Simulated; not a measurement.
# Ca2Ir2O6, PBE +U: a self-consistent calculation at fixed positions

Program: an electronic-structure code (development build), plane waves with its own PAW datasets. The cell matches entry 9010358 of the Crystallography Open Database, at 1.016 times its volume per atom.

## Input

Lengths are in Å, energies in eV and positions fractional. Keys for the starting density, mixing and convergence are left out.

```yaml
crystal:
  lattice:
    - [1.57649762, 4.96779563, 0.0]
    - [1.57649762, -4.96779563, 0.0]
    - [0.0, 0.0, -7.33748304]
  atoms:
    - { symbol: Ca, position: [0.25049, 0.74951, 0.01] }
    - { symbol: Ca, position: [0.74951, 0.25049, 0.51] }
    - { symbol: Ir, position: [0.00141, 0.99859, 0.7618] }
    - { symbol: Ir, position: [0.99859, 0.00141, 0.2618] }
    - { symbol: O, position: [0.92506, 0.07494, 0.0083] }
    - { symbol: O, position: [0.07494, 0.92506, 0.5083] }
    - { symbol: O, position: [0.62985, 0.37015, 0.809] }
    - { symbol: O, position: [0.37015, 0.62985, 0.309] }
    - { symbol: O, position: [0.62443, 0.37557, 0.2085] }
    - { symbol: O, position: [0.37557, 0.62443, 0.7085] }
kpoints:
  mp_grid: { grid: [6, 6, 3], shift: [0.0, 0.0, 0.0] }
magnetization:
  spin_polarized: true
scf:
  occupations: { method: fermi_dirac, width: 0.0849 }
hamiltonian:
  pseudopotentials: { kind: paw }
  xc: pbe
  hubbard:
    projectors: all-electron-ortho-atomic
    sites: [{ species: Ir, l: d, u: 2.57, j: 0.83 }]
basis:
  ecutwfc: 420
```

## Result

- Free energy: -30908.3475 eV per cell, -3090.8347 eV per atom (its zero depends on the PAW datasets)
- Energy extrapolated to zero smearing: -30908.3190 eV per cell
- Valence electrons: 90
- k-points at the start of the run: 26
- Spin: collinear
- Total spin moment of the cell: about 1.9 μB

Electrons near each atom are the smooth valence density's integral over a sphere (radii in Å: Ca 1.40, Ir 1.40, O 0.95). The spheres may overlap, only waves up to 11 Å⁻¹ are summed, and the values aren't ionic charges. The spin moments are the program's own, from other spheres that don't overlap.

| Atom | Electrons | Spin moment, μB |
|---|---|---|
| Ca 1 | 8.61 | 0.01 |
| Ca 2 | 8.61 | 0.01 |
| Ir 3 | 16.40 | 0.40 |
| Ir 4 | 16.40 | 0.40 |
| O 5 | 5.76 | 0.16 |
| O 6 | 5.76 | 0.16 |
| O 7 | 5.69 | 0.10 |
| O 8 | 5.69 | 0.10 |
| O 9 | 5.69 | 0.10 |
| O 10 | 5.69 | 0.10 |

Long-wave Fourier components of the smooth valence density, as its integral over the cell times exp(-iG·r), in electrons:

| h k l | d, Å | Re | Im |
|---|---|---|---|
| 1 -1 0 | 4.968 | 17.5 | 0.00 |
| 1 -1 1 | 4.114 | 0.51 | 1.97 |
| 1 -1 -1 | 4.114 | -0.51 | 1.97 |
| 0 0 2 | 3.669 | -15.8 | 2.49 |
| 0 1 0 | 3.005 | 15.1 | 0.00 |
| 1 0 0 | 3.005 | 15.1 | 0.00 |
| 1 -1 2 | 2.951 | -24.5 | 3.29 |
| 1 -1 -2 | 2.951 | -24.5 | -3.29 |
| 0 1 1 | 2.781 | 0.29 | 2.92 |
| 0 1 -1 | 2.781 | -0.29 | 2.92 |
| 1 0 1 | 2.781 | -0.29 | -2.92 |
| 1 0 -1 | 2.781 | 0.29 | -2.92 |
| 2 -2 0 | 2.484 | 7.43 | 0.00 |
| 2 -2 1 | 2.353 | -0.06 | 7.00 |

This state isn't known to be the ground state.
